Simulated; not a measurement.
# Li2LuRb, PBE with spin-orbit coupling: a self-consistent calculation at fixed positions

Program: an electronic-structure code (development build), plane waves with its own PAW datasets. The cell is a known structure type with other elements put in, at an estimated volume. It was generated, and needn't be a real material.

## Input

Lengths are in Å, energies in eV and positions fractional. Keys for the starting density, mixing and convergence are left out.

```yaml
crystal:
  lattice:
    - [3.759006, 0.0, 0.0]
    - [-1.879503, 3.255399, 0.0]
    - [0.0, -2.170263, 7.165296]
  atoms:
    - { symbol: Li, position: [0.23179, 0.46358, 0.69537] }
    - { symbol: Li, position: [0.76821, 0.53642, 0.30463] }
    - { symbol: Lu, position: [0.5, 0.0, 0.5] }
    - { symbol: Rb, position: [0.0, 0.0, 0.0] }
kpoints:
  mp_grid: { grid: [6, 6, 3], shift: [0.0, 0.0, 0.5] }
magnetization:
  noncollinear: true
  spin_orbit: true
scf:
  occupations: { method: fermi_dirac }
hamiltonian:
  pseudopotentials: { kind: paw_fr }
  xc: pbe
basis:
  ecutwfc: 420
```

## Result

- Free energy: -18422.6840 eV per cell, -4605.6710 eV per atom (its zero depends on the PAW datasets)
- Energy extrapolated to zero smearing: -18422.5994 eV per cell
- Valence electrons: 40
- k-points at the start of the run: 34
- Spin: spinor wavefunctions, with every site's spin moment under 0.01 μB

Electrons near each atom are the smooth valence density's integral over a sphere (radii in Å: Li 1.40, Lu 1.40, Rb 1.40). The spheres may overlap, only waves up to 11 Å⁻¹ are summed, and the values aren't ionic charges.

| Atom | Electrons |
|---|---|
| Li 1 | 2.94 |
| Li 2 | 2.94 |
| Lu 3 | 22.98 |
| Rb 4 | 7.54 |

Long-wave Fourier components of the smooth valence density, as its integral over the cell times exp(-iG·r), in electrons:

| h k l | d, Å | Re | Im |
|---|---|---|---|
| 0 0 1 | 7.165 | -17.4 | 0.00 |
| 0 0 2 | 3.583 | 20.6 | 0.00 |
| 0 1 -1 | 3.219 | -12.8 | 0.00 |
| 1 0 0 | 3.219 | -12.8 | 0.00 |
| 1 -1 0 | 3.219 | -12.8 | 0.00 |
| 1 0 -1 | 3.116 | 18.3 | 0.00 |
| 1 -1 1 | 3.116 | 18.3 | 0.00 |
| 0 1 0 | 3.116 | 18.3 | 0.00 |
| 0 1 -2 | 2.784 | 23.0 | 0.00 |
| 1 0 1 | 2.784 | 23.0 | 0.00 |
| 1 -1 -1 | 2.784 | 23.0 | 0.00 |
| 0 1 1 | 2.595 | -10.4 | 0.00 |
| 1 0 -2 | 2.595 | -10.4 | 0.00 |
| 1 -1 2 | 2.595 | -10.4 | 0.00 |

A later search on this cell and these settings reached a state 5.1 meV per atom lower, so the state above isn't the ground state.
